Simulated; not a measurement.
# Hg2Pd2, PBE: a self-consistent calculation at fixed positions

Program: an electronic-structure code (development build), plane waves with its own PAW datasets. The cell matches entry 1537801 of the Crystallography Open Database, at 1.034 times its volume per atom.

## Input

Lengths are in Å, energies in eV and positions fractional. Keys for the starting density, mixing and convergence are left out.

```yaml
crystal:
  lattice:
    - [4.33328849, 0.0, 0.0]
    - [0.0, 4.33328849, 0.0]
    - [0.0, 0.0, 3.73360586]
  atoms:
    - { symbol: Hg, position: [0.0, 0.0, 0.0] }
    - { symbol: Pd, position: [0.0, 0.5, 0.5] }
    - { symbol: Pd, position: [0.5, 0.0, 0.5] }
    - { symbol: Hg, position: [0.5, 0.5, 0.0] }
kpoints:
  mp_grid: { grid: [4, 4, 5], shift: [0.5, 0.5, 0.0] }
magnetization:
  spin_polarized: false
scf:
  occupations: { method: gaussian, width: 0.0952 }
hamiltonian:
  pseudopotentials: { kind: paw }
  xc: pbe
basis:
  ecutwfc: 420
```

## Result

- Free energy: -41573.1140 eV per cell, -10393.2785 eV per atom (its zero depends on the PAW datasets)
- Energy extrapolated to zero smearing: -41573.0996 eV per cell
- Valence electrons: 76
- k-points at the start of the run: 9
- Spin: not polarised

Electrons near each atom are the smooth valence density's integral over a sphere (radii in Å: Hg 1.40, Pd 1.40). The spheres may overlap, only waves up to 11 Å⁻¹ are summed, and the values aren't ionic charges.

| Atom | Electrons |
|---|---|
| Hg 1 | 18.68 |
| Pd 2 | 17.23 |
| Pd 3 | 17.23 |
| Hg 4 | 18.68 |

Long-wave Fourier components of the smooth valence density, as its integral over the cell times exp(-iG·r), in electrons:

| h k l | d, Å | Re | Im |
|---|---|---|---|
| 0 0 1 | 3.734 | 2.11 | 0.00 |
| 1 1 0 | 3.064 | 1.70 | 0.00 |
| 1 -1 0 | 3.064 | 1.70 | 0.00 |
| 1 1 1 | 2.369 | 38.1 | 0.00 |
| 1 1 -1 | 2.369 | 38.1 | 0.00 |
| 1 -1 1 | 2.369 | 38.1 | 0.00 |
| 1 -1 -1 | 2.369 | 38.1 | 0.00 |
| 0 2 0 | 2.167 | 34.1 | 0.00 |
| 2 0 0 | 2.167 | 34.1 | 0.00 |
| 0 2 1 | 1.874 | 0.52 | 0.00 |
| 0 2 -1 | 1.874 | 0.52 | 0.00 |
| 2 0 1 | 1.874 | 0.52 | 0.00 |
| 2 0 -1 | 1.874 | 0.52 | 0.00 |
| 0 0 2 | 1.867 | 27.1 | 0.00 |

This state isn't known to be the ground state.
